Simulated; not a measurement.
# Ga4Rh4Ca4, PBEsol with spin-orbit coupling: a self-consistent calculation at fixed positions

Program: an electronic-structure code (development build), plane waves with its own PAW datasets. The cell is a known structure type with other elements put in, then strained and with its atoms displaced. It was generated, and needn't be a real material.

## Input

Lengths are in Å, energies in eV and positions fractional. Keys for the starting density, mixing and convergence are left out.

```yaml
crystal:
  lattice:
    - [7.091505, -0.000719, -0.019888]
    - [-0.000449, 4.412543, -0.002627]
    - [-0.02112, -0.004473, 7.570477]
  atoms:
    - { symbol: Ga, position: [0.169473, 0.189383, 0.100662] }
    - { symbol: Ga, position: [0.323004, 0.72194, 0.601581] }
    - { symbol: Ga, position: [0.685832, 0.223809, 0.43344] }
    - { symbol: Ga, position: [0.836991, 0.738545, 0.915001] }
    - { symbol: Rh, position: [0.302391, 0.19893, 0.401363] }
    - { symbol: Rh, position: [0.19247, 0.704833, 0.92135] }
    - { symbol: Rh, position: [0.783252, 0.280832, 0.09059] }
    - { symbol: Rh, position: [0.72583, 0.751972, 0.617077] }
    - { symbol: Ca, position: [0.009198, 0.21913, 0.749874] }
    - { symbol: Ca, position: [0.492103, 0.725057, 0.185439] }
    - { symbol: Ca, position: [0.503854, 0.239786, 0.817487] }
    - { symbol: Ca, position: [0.000762, 0.728768, 0.30005] }
kpoints:
  mp_grid: { grid: [3, 4, 3], shift: [0.5, 0.0, 0.0] }
magnetization:
  noncollinear: true
  spin_orbit: true
scf:
  occupations: { method: fermi_dirac, width: 0.1173 }
hamiltonian:
  pseudopotentials: { kind: paw_fr }
  xc: pbesol
basis:
  ecutwfc: 420
```

## Result

- Free energy: -47516.9472 eV per cell, -3959.7456 eV per atom (its zero depends on the PAW datasets)
- Energy extrapolated to zero smearing: -47516.8205 eV per cell
- Valence electrons: 160
- k-points at the start of the run: 19
- Spin: spinor wavefunctions, with every site's spin moment under 0.01 μB

Electrons near each atom are the smooth valence density's integral over a sphere (radii in Å: Ga 1.40, Rh 1.40, Ca 1.40). The spheres may overlap, only waves up to 11 Å⁻¹ are summed, and the values aren't ionic charges.

| Atom | Electrons |
|---|---|
| Ga 1 | 12.24 |
| Ga 2 | 12.01 |
| Ga 3 | 12.03 |
| Ga 4 | 12.38 |
| Rh 5 | 16.22 |
| Rh 6 | 16.37 |
| Rh 7 | 16.29 |
| Rh 8 | 16.25 |
| Ca 9 | 8.63 |
| Ca 10 | 8.55 |
| Ca 11 | 8.56 |
| Ca 12 | 8.57 |

Long-wave Fourier components of the smooth valence density, as its integral over the cell times exp(-iG·r), in electrons:

| h k l | d, Å | Re | Im |
|---|---|---|---|
| 0 0 1 | 7.570 | 6.45 | 2.09 |
| 1 0 0 | 7.091 | 3.41 | 0.59 |
| 1 0 -1 | 5.190 | 25.4 | -1.61 |
| 1 0 1 | 5.161 | 17.0 | 0.56 |
| 0 1 0 | 4.412 | 0.91 | 1.11 |
| 0 1 -1 | 3.814 | 17.5 | 4.12 |
| 0 1 1 | 3.810 | -30.0 | -2.75 |
| 0 0 2 | 3.785 | 14.1 | -0.40 |
| 1 -1 0 | 3.747 | -1.53 | -7.53 |
| 1 1 0 | 3.746 | 0.61 | 0.50 |
| 2 0 0 | 3.546 | -38.7 | 1.32 |
| 1 1 -1 | 3.363 | 16.0 | -2.40 |
| 1 -1 -1 | 3.361 | -0.57 | -2.81 |
| 1 -1 1 | 3.355 | -13.1 | 0.99 |

This state isn't known to be the ground state.
